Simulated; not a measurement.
# YB2, PBE: a self-consistent calculation at fixed positions

Program: an electronic-structure code (development build), plane waves with its own PAW datasets. The cell matches entry 1510854 of the Crystallography Open Database, at 1.006 times its volume per atom.

## Input

Lengths are in Å, energies in eV and positions fractional. Keys for the starting density, mixing and convergence are left out.

```yaml
crystal:
  lattice:
    - [3.29669305, 0.0, 0.0]
    - [-1.64834652, 2.85501634, 0.0]
    - [0.0, 0.0, 3.84280177]
  atoms:
    - { symbol: "Y", position: [0.0, 0.0, 0.0] }
    - { symbol: B, position: [0.3333, 0.6667, 0.5] }
    - { symbol: B, position: [0.6666, 0.3333, 0.5] }
kpoints:
  mp_grid: { grid: [6, 6, 5], shift: [0.0, 0.0, 0.0] }
magnetization:
  spin_polarized: false
scf:
  occupations: { method: fermi_dirac }
  lower_state_search: "off"
hamiltonian:
  pseudopotentials: { kind: paw }
  xc: pbe
basis:
  ecutwfc: 420
```

## Result

- Free energy: -4162.2564 eV per cell, -1387.4188 eV per atom (its zero depends on the PAW datasets)
- Energy extrapolated to zero smearing: -4162.2350 eV per cell
- Valence electrons: 17
- k-points at the start of the run: 39
- Spin: not polarised

Electrons near each atom are the smooth valence density's integral over a sphere (radii in Å: Y 1.40, B 1.15). The spheres may overlap, only waves up to 11 Å⁻¹ are summed, and the values aren't ionic charges.

| Atom | Electrons |
|---|---|
| Y 1 | 9.15 |
| B 2 | 2.96 |
| B 3 | 2.96 |

Long-wave Fourier components of the smooth valence density, as its integral over the cell times exp(-iG·r), in electrons:

| h k l | d, Å | Re | Im |
|---|---|---|---|
| 0 0 1 | 3.843 | 2.97 | 0.00 |
| 1 0 0 | 2.855 | 3.66 | 0.00 |
| 1 -1 0 | 2.855 | 3.66 | 0.00 |
| 0 1 0 | 2.855 | 3.66 | 0.00 |
| 1 0 1 | 2.292 | 4.44 | 0.00 |
| 1 0 -1 | 2.292 | 4.44 | 0.00 |
| 1 -1 1 | 2.292 | 4.44 | 0.00 |
| 1 -1 -1 | 2.292 | 4.44 | 0.00 |
| 0 1 1 | 2.292 | 4.44 | 0.00 |
| 0 1 -1 | 2.292 | 4.44 | 0.00 |
| 0 0 2 | 1.921 | 3.30 | 0.00 |
| 2 -1 0 | 1.648 | 1.95 | 0.00 |
| 1 1 0 | 1.648 | 1.95 | 0.00 |
| 1 -2 0 | 1.648 | 1.95 | 0.00 |

This state isn't known to be the ground state.
